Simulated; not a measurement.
# Te2Mg4S4, r2SCAN: a self-consistent calculation at fixed positions

Program: an electronic-structure code (development build), plane waves with its own PAW datasets. The cell is a known structure type with other elements put in, then strained and with its atoms displaced. It was generated, and needn't be a real material.

## Input

Lengths are in Å, energies in eV and positions fractional. Keys for the starting density, mixing and convergence are left out.

```yaml
crystal:
  lattice:
    - [0.150527, 7.204922, -0.029342]
    - [6.999118, 0.150527, 0.015362]
    - [3.563483, 3.699385, -5.303839]
  atoms:
    - { symbol: Te, position: [0.031439, 0.022246, 0.965115] }
    - { symbol: Te, position: [0.778904, 0.272915, 0.457599] }
    - { symbol: Mg, position: [0.619292, 0.43144, 0.160045] }
    - { symbol: Mg, position: [0.152048, 0.459564, 0.679916] }
    - { symbol: Mg, position: [0.203866, 0.399827, 0.177496] }
    - { symbol: Mg, position: [0.172513, 0.862802, 0.661202] }
    - { symbol: S, position: [0.935938, 0.675114, 0.666342] }
    - { symbol: S, position: [0.420719, 0.642411, 0.155092] }
    - { symbol: S, position: [0.411897, 0.686025, 0.631241] }
    - { symbol: S, position: [0.427664, 0.223424, 0.147363] }
kpoints:
  mp_grid: { grid: [3, 3, 4], shift: [0.0, 0.0, 0.0] }
magnetization:
  spin_polarized: false
scf:
  occupations: { method: fermi_dirac }
  lower_state_search: "off"
hamiltonian:
  pseudopotentials: { kind: paw }
  xc: r2scan
basis:
  ecutwfc: 500
```

## Result

- Free energy: -25319.2397 eV per cell, -2531.9240 eV per atom (its zero depends on the PAW datasets)
- Energy extrapolated to zero smearing: -25319.0438 eV per cell
- Valence electrons: 96
- k-points at the start of the run: 19
- Spin: not polarised

Electrons near each atom are the smooth valence density's integral over a sphere (radii in Å: Te 1.40, Mg 1.40, S 1.32). The spheres may overlap, only waves up to 11 Å⁻¹ are summed, and the values aren't ionic charges.

| Atom | Electrons |
|---|---|
| Te 1 | 14.07 |
| Te 2 | 14.07 |
| Mg 3 | 9.76 |
| Mg 4 | 9.51 |
| Mg 5 | 9.75 |
| Mg 6 | 9.64 |
| S 7 | 5.45 |
| S 8 | 5.41 |
| S 9 | 5.39 |
| S 10 | 5.50 |

Long-wave Fourier components of the smooth valence density, as its integral over the cell times exp(-iG·r), in electrons:

| h k l | d, Å | Re | Im |
|---|---|---|---|
| 1 0 1 | 5.978 | 10.7 | 10.8 |
| 1 0 0 | 5.932 | 12.7 | -11.8 |
| 0 1 0 | 5.849 | -12.8 | -11.7 |
| 0 1 1 | 5.825 | -12.9 | 10.4 |
| 0 0 1 | 5.297 | 0.20 | -0.56 |
| 1 1 1 | 5.127 | -0.42 | -0.96 |
| 1 -1 0 | 4.914 | 1.04 | -0.02 |
| 1 1 2 | 3.688 | 28.6 | -7.87 |
| 1 1 0 | 3.679 | 25.0 | 0.26 |
| 1 -1 1 | 3.618 | 28.8 | -8.01 |
| 2 0 1 | 3.600 | 24.2 | -3.25 |
| 1 -1 -1 | 3.587 | 26.7 | 4.82 |
| 0 2 1 | 3.497 | 25.2 | -1.18 |
| 1 0 2 | 3.181 | -11.1 | 22.8 |

This state isn't known to be the ground state.
